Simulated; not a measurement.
# O7Mg2P2, r2SCAN: a self-consistent calculation at fixed positions

Program: an electronic-structure code (development build), plane waves with its own PAW datasets. The cell is disordered. It was generated, and needn't be a real material.

## Input

Lengths are in Å, energies in eV and positions fractional. Keys for the starting density, mixing and convergence are left out.

```yaml
crystal:
  lattice:
    - [4.673792, -0.005354, -0.333123]
    - [0.19037, 4.320504, -0.712958]
    - [1.092761, -0.259922, 5.803779]
  atoms:
    - { symbol: O, position: [0.376412, 0.008375, 0.682292] }
    - { symbol: O, position: [0.10385, 0.650476, 0.362548] }
    - { symbol: O, position: [0.693396, 0.097197, 0.21049] }
    - { symbol: O, position: [0.965059, 0.67046, 0.67281] }
    - { symbol: O, position: [0.736682, 0.848852, 0.419966] }
    - { symbol: Mg, position: [0.484318, 0.465001, 0.547432] }
    - { symbol: Mg, position: [0.326629, 0.818404, 0.032256] }
    - { symbol: P, position: [0.654674, 0.277564, 0.909977] }
    - { symbol: P, position: [0.020923, 0.200798, 0.432025] }
    - { symbol: O, position: [0.821886, 0.679881, 0.103782] }
    - { symbol: O, position: [0.037758, 0.307219, 0.09187] }
kpoints:
  mp_grid: { grid: [4, 4, 3], shift: [0.5, 0.0, 0.0] }
magnetization:
  spin_polarized: false
scf:
  occupations: { method: fermi_dirac, width: 0.0133 }
  lower_state_search: "off"
hamiltonian:
  pseudopotentials: { kind: paw }
  xc: r2scan
basis:
  ecutwfc: 500
```

## Result

- Free energy: -9327.4450 eV per cell, -847.9495 eV per atom (its zero depends on the PAW datasets)
- Energy extrapolated to zero smearing: -9327.4438 eV per cell
- Valence electrons: 72
- k-points at the start of the run: 24
- Spin: not polarised

Electrons near each atom are the smooth valence density's integral over a sphere (radii in Å: O 0.95, Mg 1.40, P 1.39). The spheres may overlap, only waves up to 11 Å⁻¹ are summed, and the values aren't ionic charges.

| Atom | Electrons |
|---|---|
| O 1 | 5.49 |
| O 2 | 5.50 |
| O 3 | 5.54 |
| O 4 | 5.40 |
| O 5 | 5.44 |
| Mg 6 | 8.96 |
| Mg 7 | 8.82 |
| P 8 | 4.30 |
| P 9 | 4.37 |
| O 10 | 5.44 |
| O 11 | 5.48 |

Long-wave Fourier components of the smooth valence density, as its integral over the cell times exp(-iG·r), in electrons:

| h k l | d, Å | Re | Im |
|---|---|---|---|
| 0 0 1 | 5.750 | -2.96 | -7.13 |
| 1 0 0 | 4.641 | -0.11 | 1.80 |
| 0 1 0 | 4.286 | -1.23 | 9.41 |
| 1 0 1 | 3.860 | 9.19 | -8.93 |
| 0 1 -1 | 3.829 | 4.56 | 1.31 |
| 1 0 -1 | 3.405 | -3.01 | 4.80 |
| 1 1 0 | 3.279 | -2.86 | 3.36 |
| 0 1 1 | 3.144 | 6.33 | -1.89 |
| 1 -1 0 | 3.033 | -6.91 | -2.74 |
| 1 -1 1 | 2.976 | -1.14 | 4.64 |
| 1 1 -1 | 2.931 | -4.03 | -13.2 |
| 0 0 2 | 2.875 | 9.02 | -13.1 |
| 1 1 1 | 2.772 | 2.78 | -11.4 |
| 0 1 -2 | 2.649 | -5.82 | 1.83 |

This state isn't known to be the ground state.
